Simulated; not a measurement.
# Sb4O8, a composed functional: a self-consistent calculation at fixed positions

Program: an electronic-structure code (development build), plane waves with its own PAW datasets. The cell is strained, with displaced atoms. It was generated, and needn't be a real material.

## Input

Lengths are in Å, energies in eV and positions fractional. Keys for the starting density, mixing and convergence are left out.

```yaml
crystal:
  lattice:
    - [-0.015577, 4.957283, 0.014184]
    - [5.993073, -2.498062, 0.055872]
    - [1.28937, -0.019647, -5.594631]
  atoms:
    - { symbol: Sb, position: [0.509581, 0.521298, 0.020995] }
    - { symbol: Sb, position: [0.989233, 0.485576, 0.490028] }
    - { symbol: Sb, position: [0.287866, 0.96788, 0.769521] }
    - { symbol: Sb, position: [0.69443, 0.984705, 0.267662] }
    - { symbol: O, position: [0.2478, 0.362637, 0.341542] }
    - { symbol: O, position: [0.894649, 0.642575, 0.164074] }
    - { symbol: O, position: [0.742224, 0.624408, 0.644577] }
    - { symbol: O, position: [0.125729, 0.376794, 0.830078] }
    - { symbol: O, position: [0.49496, 0.17485, 0.065211] }
    - { symbol: O, position: [0.334873, 0.817384, 0.460763] }
    - { symbol: O, position: [0.48706, 0.805778, 0.958678] }
    - { symbol: O, position: [0.621498, 0.177199, 0.553615] }
kpoints:
  mp_grid: { grid: [4, 3, 3], shift: [0.0, 0.0, 0.5] }
magnetization:
  spin_polarized: false
scf:
  occupations: { method: gaussian, width: 0.0219 }
  lower_state_search: "off"
hamiltonian:
  pseudopotentials: { kind: paw }
  xc: { exchange: { b88: 0.82, rpbe: 0.18 }, correlation: pbe }
basis:
  ecutwfc: 420
```

## Result

- Free energy: -30554.7771 eV per cell, -2546.2314 eV per atom (its zero depends on the PAW datasets)
- Energy extrapolated to zero smearing: -30554.7771 eV per cell
- Valence electrons: 108
- k-points at the start of the run: 19
- Spin: not polarised

Electrons near each atom are the smooth valence density's integral over a sphere (radii in Å: Sb 1.40, O 0.95). The spheres may overlap, only waves up to 11 Å⁻¹ are summed, and the values aren't ionic charges.

| Atom | Electrons |
|---|---|
| Sb 1 | 13.47 |
| Sb 2 | 13.32 |
| Sb 3 | 13.36 |
| Sb 4 | 13.21 |
| O 5 | 5.64 |
| O 6 | 5.67 |
| O 7 | 5.57 |
| O 8 | 5.57 |
| O 9 | 5.66 |
| O 10 | 5.79 |
| O 11 | 5.91 |
| O 12 | 5.76 |

Long-wave Fourier components of the smooth valence density, as its integral over the cell times exp(-iG·r), in electrons:

| h k l | d, Å | Re | Im |
|---|---|---|---|
| 0 1 0 | 5.846 | -5.93 | 4.63 |
| 0 0 1 | 5.608 | -1.03 | -2.79 |
| 1 -1 0 | 4.572 | -14.5 | 0.41 |
| 0 1 1 | 4.565 | -0.41 | 4.11 |
| 1 0 0 | 4.556 | -15.7 | -0.97 |
| 1 -1 -1 | 3.709 | 7.05 | 2.42 |
| 1 0 1 | 3.680 | -4.56 | -1.06 |
| 0 1 -1 | 3.673 | 1.39 | 1.86 |
| 1 0 -1 | 3.408 | -32.3 | -3.61 |
| 1 -1 1 | 3.398 | 32.1 | -2.75 |
| 1 -2 0 | 3.071 | -18.0 | -1.78 |
| 1 1 0 | 3.057 | -18.9 | -3.01 |
| 0 2 0 | 2.923 | 19.9 | 3.44 |
| 1 -2 -1 | 2.914 | -29.1 | -0.13 |

This state isn't known to be the ground state.
